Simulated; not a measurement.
# Mg2Be4, a composed functional: a self-consistent calculation at fixed positions

Program: an electronic-structure code (development build), plane waves with its own PAW datasets. The cell is a known structure type with other elements put in, at an estimated volume. It was generated, and needn't be a real material.

## Input

Lengths are in Å, energies in eV and positions fractional. Keys for the starting density, mixing and convergence are left out.

```yaml
crystal:
  lattice:
    - [0.0, 2.997602, 2.997602]
    - [2.997602, 0.0, 2.997602]
    - [2.997602, 2.997602, 0.0]
  atoms:
    - { symbol: Mg, position: [0.0, 0.0, 0.0] }
    - { symbol: Mg, position: [0.25, 0.25, 0.25] }
    - { symbol: Be, position: [0.625, 0.625, 0.625] }
    - { symbol: Be, position: [0.125, 0.625, 0.625] }
    - { symbol: Be, position: [0.625, 0.625, 0.125] }
    - { symbol: Be, position: [0.625, 0.125, 0.625] }
kpoints:
  mp_grid: { grid: [5, 5, 5], shift: [0.0, 0.0, 0.0] }
magnetization:
  spin_polarized: false
scf:
  occupations: { method: fermi_dirac, width: 0.0161 }
  lower_state_search: "off"
hamiltonian:
  pseudopotentials: { kind: paw }
  xc:
    exchange: { pbe: { weight: 1.0, kappa: 0.493, mu: 0.1671 } }
    correlation: pbesol
basis:
  ecutwfc: 420
```

## Result

- Free energy: -4195.4195 eV per cell, -699.2366 eV per atom (its zero depends on the PAW datasets)
- Energy extrapolated to zero smearing: -4195.4175 eV per cell
- Valence electrons: 28
- k-points at the start of the run: 10
- Spin: not polarised

Electrons near each atom are the smooth valence density's integral over a sphere (radii in Å: Mg 1.40, Be 1.31). The spheres may overlap, only waves up to 11 Å⁻¹ are summed, and the values aren't ionic charges.

| Atom | Electrons |
|---|---|
| Mg 1 | 9.75 |
| Mg 2 | 9.75 |
| Be 3 | 2.58 |
| Be 4 | 2.58 |
| Be 5 | 2.58 |
| Be 6 | 2.58 |

Long-wave Fourier components of the smooth valence density, as its integral over the cell times exp(-iG·r), in electrons:

| h k l | d, Å | Re | Im |
|---|---|---|---|
| 0 0 1 | 3.461 | 6.33 | -6.33 |
| 0 1 0 | 3.461 | 6.33 | -6.33 |
| 1 0 0 | 3.461 | 6.33 | -6.33 |
| 1 1 1 | 3.461 | 6.33 | 6.33 |
| 0 1 -1 | 2.120 | 11.9 | 0.00 |
| 1 0 -1 | 2.120 | 11.9 | 0.00 |
| 1 1 2 | 2.120 | 11.9 | 0.00 |
| 1 2 1 | 2.120 | 11.9 | 0.00 |
| 1 -1 0 | 2.120 | 11.9 | 0.00 |
| 2 1 1 | 2.120 | 11.9 | 0.00 |
| 0 1 2 | 1.808 | 5.34 | 5.34 |
| 0 2 1 | 1.808 | 5.34 | 5.34 |
| 1 0 2 | 1.808 | 5.34 | 5.34 |
| 1 1 -1 | 1.808 | 5.34 | -5.34 |

This state isn't known to be the ground state.
